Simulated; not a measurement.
# C3N2H10, r2SCAN: a self-consistent calculation at fixed positions

Program: an electronic-structure code (development build), plane waves with its own PAW datasets. The system is an isolated atom, molecule or cluster in a periodic box.

## Input

Lengths are in Å, energies in eV and positions fractional. Keys for the starting density, mixing and convergence are left out.

```yaml
crystal:
  lattice:
    - [12.392411, 0.0, 0.0]
    - [0.0, 11.486878, 0.0]
    - [0.0, 0.0, 12.093144]
  atoms:
    - { symbol: C, position: [0.608627368, 0.607583652, 0.412482409] }
    - { symbol: "N", position: [0.562277621, 0.483214428, 0.437699832] }
    - { symbol: "N", position: [0.449017606, 0.485262502, 0.421089608] }
    - { symbol: C, position: [0.408031227, 0.51576382, 0.533918804] }
    - { symbol: C, position: [0.418429739, 0.419482754, 0.601542317] }
    - { symbol: H, position: [0.686026683, 0.595187047, 0.41667269] }
    - { symbol: H, position: [0.581590128, 0.623927149, 0.321743167] }
    - { symbol: H, position: [0.576273547, 0.661275549, 0.462892292] }
    - { symbol: H, position: [0.594449625, 0.435104483, 0.368508827] }
    - { symbol: H, position: [0.428687401, 0.408894655, 0.402022385] }
    - { symbol: H, position: [0.443611565, 0.591421582, 0.563732318] }
    - { symbol: H, position: [0.313973317, 0.53706247, 0.518217109] }
    - { symbol: H, position: [0.379825553, 0.338724451, 0.567395854] }
    - { symbol: H, position: [0.372429077, 0.432986568, 0.678256833] }
    - { symbol: H, position: [0.501778877, 0.403099821, 0.621742322] }
kpoints:
  mp_grid: { grid: [1, 1, 1], shift: [0.0, 0.0, 0.0] }
magnetization:
  spin_polarized: false
scf:
  occupations: { method: fixed }
  lower_state_search: "off"
hamiltonian:
  pseudopotentials: { kind: paw }
  xc: r2scan
basis:
  ecutwfc: 500
```

## Result

- Free energy: -1683.1071 eV per cell, -112.2071 eV per atom (its zero depends on the PAW datasets)
- Valence electrons: 32
- k-points at the start of the run: 1
- Spin: not polarised

Electrons near each atom are the smooth valence density's integral over a sphere (radii in Å: C 1.06, N 1.02, H 0.66). The spheres may overlap, only waves up to 11 Å⁻¹ are summed, and the values aren't ionic charges.

| Atom | Electrons |
|---|---|
| C 1 | 4.76 |
| N 2 | 5.38 |
| N 3 | 5.61 |
| C 4 | 4.85 |
| C 5 | 4.86 |
| H 6 | 1.05 |
| H 7 | 0.80 |
| H 8 | 1.07 |
| H 9 | 0.88 |
| H 10 | 1.14 |
| H 11 | 0.96 |
| H 12 | 0.77 |
| H 13 | 0.85 |
| H 14 | 0.87 |
| H 15 | 0.90 |

Long-wave Fourier components of the smooth valence density, as its integral over the cell times exp(-iG·r), in electrons:

| h k l | d, Å | Re | Im |
|---|---|---|---|
| 1 0 0 | 12.392 | -26.2 | -1.92 |
| 0 0 1 | 12.093 | -26.5 | -3.48 |
| 0 1 0 | 11.487 | -27.6 | 0.13 |
| 1 0 1 | 8.655 | 26.6 | 4.71 |
| 1 0 -1 | 8.655 | 16.9 | -1.29 |
| 1 1 0 | 8.424 | 19.1 | 2.57 |
| 1 -1 0 | 8.424 | 26.4 | 1.77 |
| 0 1 1 | 8.329 | 26.3 | 2.80 |
| 0 1 -1 | 8.329 | 19.7 | -3.41 |
| 1 1 1 | 6.912 | -22.5 | -4.36 |
| 1 1 -1 | 6.912 | -9.85 | 0.20 |
| 1 -1 1 | 6.912 | -23.1 | -4.90 |
| 1 -1 -1 | 6.912 | -20.3 | 1.48 |
| 2 0 0 | 6.196 | 13.1 | 3.05 |

This state isn't known to be the ground state.
